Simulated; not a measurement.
# Os2As4, r2SCAN: a self-consistent calculation at fixed positions

Program: an electronic-structure code (development build), plane waves with its own PAW datasets. The cell matches entry 9009917 of the Crystallography Open Database, at 1.050 times its volume per atom.

## Input

Lengths are in Å, energies in eV and positions fractional. Keys for the starting density, mixing and convergence are left out.

```yaml
crystal:
  lattice:
    - [5.50007763, 0.0, 0.0]
    - [0.0, 6.29132044, 0.0]
    - [0.0, 0.0, 3.0620131]
  atoms:
    - { symbol: Os, position: [0.0, 0.0, 0.0] }
    - { symbol: Os, position: [0.5, 0.5, 0.5] }
    - { symbol: As, position: [0.1701, 0.3671, 0.0] }
    - { symbol: As, position: [0.8299, 0.6329, 0.0] }
    - { symbol: As, position: [0.6701, 0.1329, 0.5] }
    - { symbol: As, position: [0.3299, 0.8671, 0.5] }
kpoints:
  mp_grid: { grid: [3, 3, 6], shift: [0.0, 0.0, 0.5] }
magnetization:
  spin_polarized: false
scf:
  occupations: { method: fermi_dirac }
  lower_state_search: "off"
hamiltonian:
  pseudopotentials: { kind: paw }
  xc: r2scan
basis:
  ecutwfc: 500
```

## Result

- Free energy: -42255.1949 eV per cell, -7042.5325 eV per atom (its zero depends on the PAW datasets)
- Energy extrapolated to zero smearing: -42255.1932 eV per cell
- Valence electrons: 92
- k-points at the start of the run: 12
- Spin: not polarised

Electrons near each atom are the smooth valence density's integral over a sphere (radii in Å: Os 1.40, As 1.40). The spheres may overlap, only waves up to 11 Å⁻¹ are summed, and the values aren't ionic charges.

| Atom | Electrons |
|---|---|
| Os 1 | 15.02 |
| Os 2 | 15.02 |
| As 3 | 14.29 |
| As 4 | 14.29 |
| As 5 | 14.29 |
| As 6 | 14.29 |

Long-wave Fourier components of the smooth valence density, as its integral over the cell times exp(-iG·r), in electrons:

| h k l | d, Å | Re | Im |
|---|---|---|---|
| 1 1 0 | 4.141 | 8.16 | 0.00 |
| 1 -1 0 | 4.141 | 8.16 | 0.00 |
| 0 2 0 | 3.146 | 14.9 | 0.00 |
| 0 1 1 | 2.753 | -8.75 | 0.00 |
| 0 1 -1 | 2.753 | -8.75 | 0.00 |
| 2 0 0 | 2.750 | -3.84 | 0.00 |
| 1 2 0 | 2.731 | 32.6 | 0.00 |
| 1 -2 0 | 2.731 | -32.6 | 0.00 |
| 1 0 1 | 2.675 | 34.0 | 0.00 |
| 1 0 -1 | 2.675 | 34.0 | 0.00 |
| 2 1 0 | 2.520 | -22.1 | 0.00 |
| 2 -1 0 | 2.520 | 22.1 | 0.00 |
| 1 1 1 | 2.462 | -22.5 | 0.00 |
| 1 1 -1 | 2.462 | -22.5 | 0.00 |

This state isn't known to be the ground state.
